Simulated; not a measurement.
# Si2Er, a composed functional: a self-consistent calculation at fixed positions

Program: an electronic-structure code (development build), plane waves with its own PAW datasets. The cell is a known structure type with other elements put in, at an estimated volume. It was generated, and needn't be a real material.

## Input

Lengths are in Å, energies in eV and positions fractional. Keys for the starting density, mixing and convergence are left out.

```yaml
crystal:
  lattice:
    - [3.648179, 0.0, 0.0]
    - [-1.82409, 3.159416, 0.0]
    - [0.0, 0.0, 4.303929]
  atoms:
    - { symbol: Si, position: [0.3333, 0.6667, 0.5] }
    - { symbol: Si, position: [0.6666, 0.3333, 0.5] }
    - { symbol: Er, position: [0.0, 0.0, 0.0] }
kpoints:
  mp_grid: { grid: [6, 6, 4], shift: [0.0, 0.0, 0.5] }
magnetization:
  spin_polarized: false
scf:
  occupations: { method: fermi_dirac }
  lower_state_search: standard
hamiltonian:
  pseudopotentials: { kind: paw }
  xc: { exchange: r2scan, correlation: pbesol }
basis:
  ecutwfc: 500
```

## Result

- Free energy: -13391.4529 eV per cell, -4463.8176 eV per atom (its zero depends on the PAW datasets)
- Energy extrapolated to zero smearing: -13391.2924 eV per cell
- Valence electrons: 30
- k-points at the start of the run: 72 (the crystal's symmetry wasn't imposed)
- Spin: not polarised

Electrons near each atom are the smooth valence density's integral over a sphere (radii in Å: Si 1.40, Er 1.40). The spheres may overlap, only waves up to 11 Å⁻¹ are summed, and the values aren't ionic charges.

| Atom | Electrons |
|---|---|
| Si 1 | 4.29 |
| Si 2 | 4.29 |
| Er 3 | 20.14 |

Long-wave Fourier components of the smooth valence density, as its integral over the cell times exp(-iG·r), in electrons:

| h k l | d, Å | Re | Im |
|---|---|---|---|
| 0 0 1 | 4.304 | 13.1 | 0.00 |
| 0 1 0 | 3.159 | 13.7 | 0.00 |
| 1 -1 0 | 3.159 | 13.7 | 0.00 |
| 1 0 0 | 3.159 | 13.7 | 0.00 |
| 0 1 1 | 2.547 | 13.6 | 0.00 |
| 0 1 -1 | 2.547 | 13.6 | 0.00 |
| 1 -1 1 | 2.547 | 13.6 | 0.00 |
| 1 -1 -1 | 2.547 | 13.6 | 0.00 |
| 1 0 1 | 2.547 | 13.6 | 0.00 |
| 1 0 -1 | 2.547 | 13.6 | 0.00 |
| 0 0 2 | 2.152 | 11.4 | 0.00 |
| 1 -2 0 | 1.824 | 8.86 | 0.00 |
| 1 1 0 | 1.824 | 8.86 | 0.00 |
| 2 -1 0 | 1.824 | 8.86 | 0.00 |

This state isn't known to be the ground state.
